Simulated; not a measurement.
# Rb3F6Au, PBE: a self-consistent calculation at fixed positions

Program: an electronic-structure code (development build), plane waves with its own PAW datasets. The cell is a known structure type with other elements put in, then strained and with its atoms displaced. It was generated, and needn't be a real material.

## Input

Lengths are in Å, energies in eV and positions fractional. Keys for the starting density, mixing and convergence are left out.

```yaml
crystal:
  lattice:
    - [0.003268, 6.465047, -0.007858]
    - [6.452078, 0.003268, -0.003762]
    - [3.23039, 3.239832, -4.670715]
  atoms:
    - { symbol: Rb, position: [0.496489, 0.504998, 0.000669] }
    - { symbol: F, position: [0.204713, 0.21329, 0.586467] }
    - { symbol: F, position: [0.790169, 0.796213, 0.42251] }
    - { symbol: Rb, position: [0.752163, 0.256425, 0.493119] }
    - { symbol: Rb, position: [0.256709, 0.759197, 0.495528] }
    - { symbol: F, position: [0.997377, 0.286941, 0.999785] }
    - { symbol: F, position: [0.289558, 0.004738, 0.993314] }
    - { symbol: F, position: [0.002513, 0.710532, 0.997291] }
    - { symbol: F, position: [0.710235, 0.004807, 0.998189] }
    - { symbol: Au, position: [0.00244, 0.005322, 0.998859] }
kpoints:
  mp_grid: { grid: [4, 4, 4], shift: [0.5, 0.5, 0.0] }
magnetization:
  spin_polarized: false
scf:
  occupations: { method: fermi_dirac }
  lower_state_search: "off"
hamiltonian:
  pseudopotentials: { kind: paw }
  xc: pbe
basis:
  ecutwfc: 420
```

## Result

- Free energy: -27800.9348 eV per cell, -2780.0935 eV per atom (its zero depends on the PAW datasets)
- Energy extrapolated to zero smearing: -27800.8553 eV per cell
- Valence electrons: 88
- k-points at the start of the run: 32
- Spin: not polarised

Electrons near each atom are the smooth valence density's integral over a sphere (radii in Å: Rb 1.40, F 0.96, Au 1.40). The spheres may overlap, only waves up to 11 Å⁻¹ are summed, and the values aren't ionic charges.

| Atom | Electrons |
|---|---|
| Rb 1 | 7.45 |
| F 2 | 6.77 |
| F 3 | 6.75 |
| Rb 4 | 7.49 |
| Rb 5 | 7.48 |
| F 6 | 6.82 |
| F 7 | 6.81 |
| F 8 | 6.77 |
| F 9 | 6.77 |
| Au 10 | 19.31 |

Long-wave Fourier components of the smooth valence density, as its integral over the cell times exp(-iG·r), in electrons:

| h k l | d, Å | Re | Im |
|---|---|---|---|
| 1 0 1 | 5.320 | 22.8 | -0.24 |
| 0 1 1 | 5.310 | 22.2 | -0.45 |
| 1 0 0 | 5.308 | 22.4 | -0.30 |
| 0 1 0 | 5.304 | 22.7 | -0.82 |
| 0 0 1 | 4.665 | 23.2 | 0.41 |
| 1 1 1 | 4.569 | 15.7 | -0.75 |
| 1 -1 0 | 4.565 | 15.1 | 0.85 |
| 1 1 2 | 3.268 | 10.8 | 0.03 |
| 1 -1 1 | 3.264 | 10.5 | 0.71 |
| 1 -1 -1 | 3.261 | 10.1 | -0.43 |
| 1 1 0 | 3.260 | 10.7 | -1.12 |
| 2 0 1 | 3.232 | 38.9 | -0.42 |
| 0 2 1 | 3.226 | 38.8 | -3.26 |
| 1 0 2 | 2.805 | 7.78 | 0.29 |

This state isn't known to be the ground state.
